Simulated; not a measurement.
# Si4Ce2Ni2, PBE: a self-consistent calculation at fixed positions

Program: an electronic-structure code (development build), plane waves with its own PAW datasets. The cell is a known structure type with other elements put in, at an estimated volume. It was generated, and needn't be a real material.

## Input

Lengths are in Å, energies in eV and positions fractional. Keys for the starting density, mixing and convergence are left out.

```yaml
crystal:
  lattice:
    - [4.14588, 0.0, 0.0]
    - [2.07294, -8.192886, 0.0]
    - [0.0, 0.0, -4.108032]
  atoms:
    - { symbol: Si, position: [0.4572, 0.0856, 0.75] }
    - { symbol: Si, position: [0.5428, 0.9144, 0.25] }
    - { symbol: Ce, position: [0.1087, 0.7826, 0.75] }
    - { symbol: Ce, position: [0.8913, 0.2174, 0.25] }
    - { symbol: Si, position: [0.7483, 0.5034, 0.75] }
    - { symbol: Si, position: [0.2517, 0.4966, 0.25] }
    - { symbol: Ni, position: [0.3179, 0.3642, 0.75] }
    - { symbol: Ni, position: [0.6821, 0.6358, 0.25] }
kpoints:
  mp_grid: { grid: [5, 3, 5], shift: [0.5, 0.0, 0.5] }
magnetization:
  spin_polarized: false
scf:
  occupations: { method: fermi_dirac }
  lower_state_search: "off"
hamiltonian:
  pseudopotentials: { kind: paw }
  xc: pbe
basis:
  ecutwfc: 420
```

## Result

- Free energy: -27380.5628 eV per cell, -3422.5703 eV per atom (its zero depends on the PAW datasets)
- Energy extrapolated to zero smearing: -27380.3910 eV per cell
- Valence electrons: 76
- k-points at the start of the run: 24
- Spin: not polarised

Electrons near each atom are the smooth valence density's integral over a sphere (radii in Å: Si 1.40, Ce 1.40, Ni 1.38). The spheres may overlap, only waves up to 11 Å⁻¹ are summed, and the values aren't ionic charges.

| Atom | Electrons |
|---|---|
| Si 1 | 3.47 |
| Si 2 | 3.47 |
| Ce 3 | 9.39 |
| Ce 4 | 9.39 |
| Si 5 | 3.60 |
| Si 6 | 3.60 |
| Ni 7 | 18.14 |
| Ni 8 | 18.14 |

Long-wave Fourier components of the smooth valence density, as its integral over the cell times exp(-iG·r), in electrons:

| h k l | d, Å | Re | Im |
|---|---|---|---|
| 0 1 0 | 8.193 | -19.4 | 0.00 |
| 0 2 0 | 4.096 | -10.9 | 0.00 |
| 1 0 0 | 4.019 | -5.96 | 0.00 |
| 1 1 0 | 4.019 | -5.96 | 0.00 |
| 0 1 1 | 3.672 | 12.1 | 0.00 |
| 0 1 -1 | 3.672 | -12.1 | 0.00 |
| 1 2 0 | 3.302 | 20.6 | 0.00 |
| 1 -1 0 | 3.302 | 20.6 | 0.00 |
| 0 2 1 | 2.901 | -28.1 | 0.00 |
| 0 2 -1 | 2.901 | 28.1 | 0.00 |
| 1 0 1 | 2.873 | 28.1 | 0.00 |
| 1 0 -1 | 2.873 | -28.1 | 0.00 |
| 1 1 1 | 2.873 | -28.1 | 0.00 |
| 1 1 -1 | 2.873 | 28.1 | 0.00 |

This state isn't known to be the ground state.
